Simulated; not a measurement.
# ErCo5, r2SCAN: a self-consistent calculation at fixed positions

Program: an electronic-structure code (development build), plane waves with its own PAW datasets. The cell is strained, with displaced atoms. It was generated, and needn't be a real material.

## Input

Lengths are in Å, energies in eV and positions fractional. Keys for the starting density, mixing and convergence are left out.

```yaml
crystal:
  lattice:
    - [2.422453, 4.187521, -0.008263]
    - [-2.444861, 4.200458, 0.007989]
    - [-0.013355, -0.00013, 3.993786]
  atoms:
    - { symbol: Er, position: [0.998728, 0.990593, 0.980529] }
    - { symbol: Co, position: [0.486139, 0.516884, 0.508248] }
    - { symbol: Co, position: [0.504548, 0.00409, 0.498271] }
    - { symbol: Co, position: [0.021008, 0.498023, 0.489637] }
    - { symbol: Co, position: [0.332574, 0.329312, 0.988755] }
    - { symbol: Co, position: [0.658639, 0.672923, 0.001886] }
kpoints:
  mp_grid: { grid: [4, 4, 5], shift: [0.0, 0.0, 0.0] }
magnetization:
  spin_polarized: false
scf:
  occupations: { method: fermi_dirac }
  lower_state_search: standard
hamiltonian:
  pseudopotentials: { kind: paw }
  xc: r2scan
basis:
  ecutwfc: 500
```

## Result

- Free energy: -37752.3132 eV per cell, -6292.0522 eV per atom (its zero depends on the PAW datasets)
- Energy extrapolated to zero smearing: -37751.9769 eV per cell
- Valence electrons: 107
- k-points at the start of the run: 42
- Spin: not polarised

Electrons near each atom are the smooth valence density's integral over a sphere (radii in Å: Er 1.40, Co 1.39). The spheres may overlap, only waves up to 11 Å⁻¹ are summed, and the values aren't ionic charges.

| Atom | Electrons |
|---|---|
| Er 1 | 20.05 |
| Co 2 | 17.01 |
| Co 3 | 17.00 |
| Co 4 | 16.99 |
| Co 5 | 16.98 |
| Co 6 | 16.91 |

Long-wave Fourier components of the smooth valence density, as its integral over the cell times exp(-iG·r), in electrons:

| h k l | d, Å | Re | Im |
|---|---|---|---|
| 0 1 0 | 4.220 | -10.7 | 2.11 |
| 1 0 0 | 4.200 | -12.2 | -3.03 |
| 1 1 0 | 4.194 | -11.7 | 3.11 |
| 0 0 1 | 3.994 | 2.67 | 2.58 |
| 0 1 1 | 2.909 | 15.4 | 1.53 |
| 1 0 -1 | 2.903 | 12.8 | 2.08 |
| 1 1 -1 | 2.892 | 14.6 | -4.17 |
| 0 1 -1 | 2.892 | 13.9 | -1.30 |
| 1 1 1 | 2.892 | 12.8 | 1.66 |
| 1 0 1 | 2.886 | 14.4 | 2.21 |
| 1 -1 0 | 2.434 | 23.3 | 3.92 |
| 1 2 0 | 2.430 | 23.3 | 2.93 |
| 2 1 0 | 2.419 | 23.6 | 3.10 |
| 0 2 0 | 2.110 | 29.3 | -0.93 |

This state isn't known to be the ground state.
